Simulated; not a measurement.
# TbO2, PBE +U: a self-consistent calculation at fixed positions

Program: an electronic-structure code (development build), plane waves with its own PAW datasets. The cell is a known structure type with other elements put in, at an estimated volume. It was generated, and needn't be a real material.

## Input

Lengths are in Å, energies in eV and positions fractional. Keys for the starting density, mixing and convergence are left out.

```yaml
crystal:
  lattice:
    - [0.0, 2.57719013, 2.57719013]
    - [2.57719013, 0.0, 2.57719013]
    - [2.57719013, 2.57719013, 0.0]
  atoms:
    - { symbol: Tb, position: [0.0, 0.0, 0.0], spin: 7.0 }
    - { symbol: O, position: [0.25, 0.25, 0.25] }
    - { symbol: O, position: [0.75, 0.75, 0.75] }
kpoints:
  mp_grid: { grid: [6, 6, 6], shift: [0.0, 0.0, 0.0] }
magnetization:
  spin_polarized: true
scf:
  occupations: { method: fermi_dirac }
hamiltonian:
  pseudopotentials: { kind: paw }
  xc: pbe
  hubbard:
    projectors: all-electron-ortho-atomic
    sites: [{ species: Tb, l: f, u_eff: 3.85 }]
basis:
  ecutwfc: 420
```

## Result

- Free energy: -11081.3502 eV per cell, -3693.7834 eV per atom (its zero depends on the PAW datasets)
- Energy extrapolated to zero smearing: -11081.3448 eV per cell
- Valence electrons: 31
- k-points at the start of the run: 16
- Spin: collinear
- Total spin moment of the cell: about 7.0 μB

Electrons near each atom are the smooth valence density's integral over a sphere (radii in Å: Tb 1.40, O 0.95). The spheres may overlap, only waves up to 11 Å⁻¹ are summed, and the values aren't ionic charges. The spin moments are the program's own, from other spheres that don't overlap.

| Atom | Electrons | Spin moment, μB |
|---|---|---|
| Tb 1 | 17.01 | 6.40 |
| O 2 | 5.77 | 0.23 |
| O 3 | 5.77 | 0.23 |

Eigenvalues of the Hubbard occupation matrices (spin up; spin down):

- Tb 1 4f: 1.00 1.00 1.00 1.00 1.00 1.00 1.00; 0.03 0.03 0.03 0.08 0.08 0.08 0.29

Long-wave Fourier components of the smooth valence density, as its integral over the cell times exp(-iG·r), in electrons:

| h k l | d, Å | Re | Im |
|---|---|---|---|
| 0 0 1 | 2.976 | 11.3 | 0.00 |
| 0 1 0 | 2.976 | 11.3 | 0.00 |
| 1 0 0 | 2.976 | 11.3 | 0.00 |
| 1 1 1 | 2.976 | 11.3 | 0.00 |
| 0 1 1 | 2.577 | 1.83 | 0.00 |
| 1 0 1 | 2.577 | 1.83 | 0.00 |
| 1 1 0 | 2.577 | 1.83 | 0.00 |
| 0 1 -1 | 1.822 | 11.8 | 0.00 |
| 1 0 -1 | 1.822 | 11.8 | 0.00 |
| 1 1 2 | 1.822 | 11.8 | 0.00 |
| 1 2 1 | 1.822 | 11.8 | 0.00 |
| 1 -1 0 | 1.822 | 11.8 | 0.00 |
| 2 1 1 | 1.822 | 11.8 | 0.00 |
| 0 1 2 | 1.554 | 4.81 | 0.00 |

This state isn't known to be the ground state. An open f shell has many self-consistent states, and a run often ends in a higher one.
